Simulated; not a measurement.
# Co3S2Sn2, a composed functional: a self-consistent calculation at fixed positions

Program: an electronic-structure code (development build), plane waves with its own PAW datasets. The cell is disordered. It was generated, and needn't be a real material.

## Input

Lengths are in Å, energies in eV and positions fractional. Keys for the starting density, mixing and convergence are left out.

```yaml
crystal:
  lattice:
    - [4.472214, -0.59273, -0.371017]
    - [0.981623, 5.044189, -0.502344]
    - [-0.213394, -0.509265, 5.196595]
  atoms:
    - { symbol: Co, position: [0.08294, 0.310439, 0.971054] }
    - { symbol: Co, position: [0.128603, 0.408808, 0.505497] }
    - { symbol: Co, position: [0.583559, 0.163003, 0.711595] }
    - { symbol: S, position: [0.208142, 0.854548, 0.755135] }
    - { symbol: S, position: [0.322229, 0.746733, 0.287046] }
    - { symbol: Sn, position: [0.77988, 0.776834, 0.042867] }
    - { symbol: Sn, position: [0.610322, 0.295844, 0.240632] }
kpoints:
  mp_grid: { grid: [4, 4, 4], shift: [0.0, 0.0, 0.5] }
magnetization:
  spin_polarized: false
scf:
  occupations: { method: fermi_dirac }
  lower_state_search: "off"
hamiltonian:
  pseudopotentials: { kind: paw }
  xc:
    exchange: { pbe: { weight: 1.0, kappa: 0.688, mu: 0.216 } }
    correlation: lyp
basis:
  ecutwfc: 420
```

## Result

- Free energy: -29199.5247 eV per cell, -4171.3607 eV per atom (its zero depends on the PAW datasets)
- Energy extrapolated to zero smearing: -29199.3461 eV per cell
- Valence electrons: 91
- k-points at the start of the run: 32
- Spin: not polarised

Electrons near each atom are the smooth valence density's integral over a sphere (radii in Å: Co 1.39, S 1.32, Sn 1.40). The spheres may overlap, only waves up to 11 Å⁻¹ are summed, and the values aren't ionic charges.

| Atom | Electrons |
|---|---|
| Co 1 | 16.63 |
| Co 2 | 16.53 |
| Co 3 | 16.45 |
| S 4 | 5.34 |
| S 5 | 5.40 |
| Sn 6 | 12.34 |
| Sn 7 | 12.52 |

Long-wave Fourier components of the smooth valence density, as its integral over the cell times exp(-iG·r), in electrons:

| h k l | d, Å | Re | Im |
|---|---|---|---|
| 0 0 1 | 5.096 | 6.74 | 3.92 |
| 0 1 0 | 5.054 | -9.17 | -27.0 |
| 1 0 0 | 4.495 | 3.26 | -1.06 |
| 0 1 -1 | 3.997 | -1.62 | -4.74 |
| 1 0 -1 | 3.547 | 3.07 | 11.3 |
| 1 1 0 | 3.440 | -19.0 | 13.8 |
| 0 1 1 | 3.284 | 13.8 | 14.3 |
| 1 -1 0 | 3.282 | -11.4 | 10.4 |
| 1 0 1 | 3.218 | 9.45 | 10.0 |
| 1 1 -1 | 3.172 | 0.71 | -3.28 |
| 1 -1 1 | 2.831 | 13.1 | -8.10 |
| 1 -1 -1 | 2.693 | 14.7 | 8.86 |
| 1 1 1 | 2.612 | -9.64 | -16.2 |
| 0 0 2 | 2.548 | 7.56 | -5.44 |

This state isn't known to be the ground state.
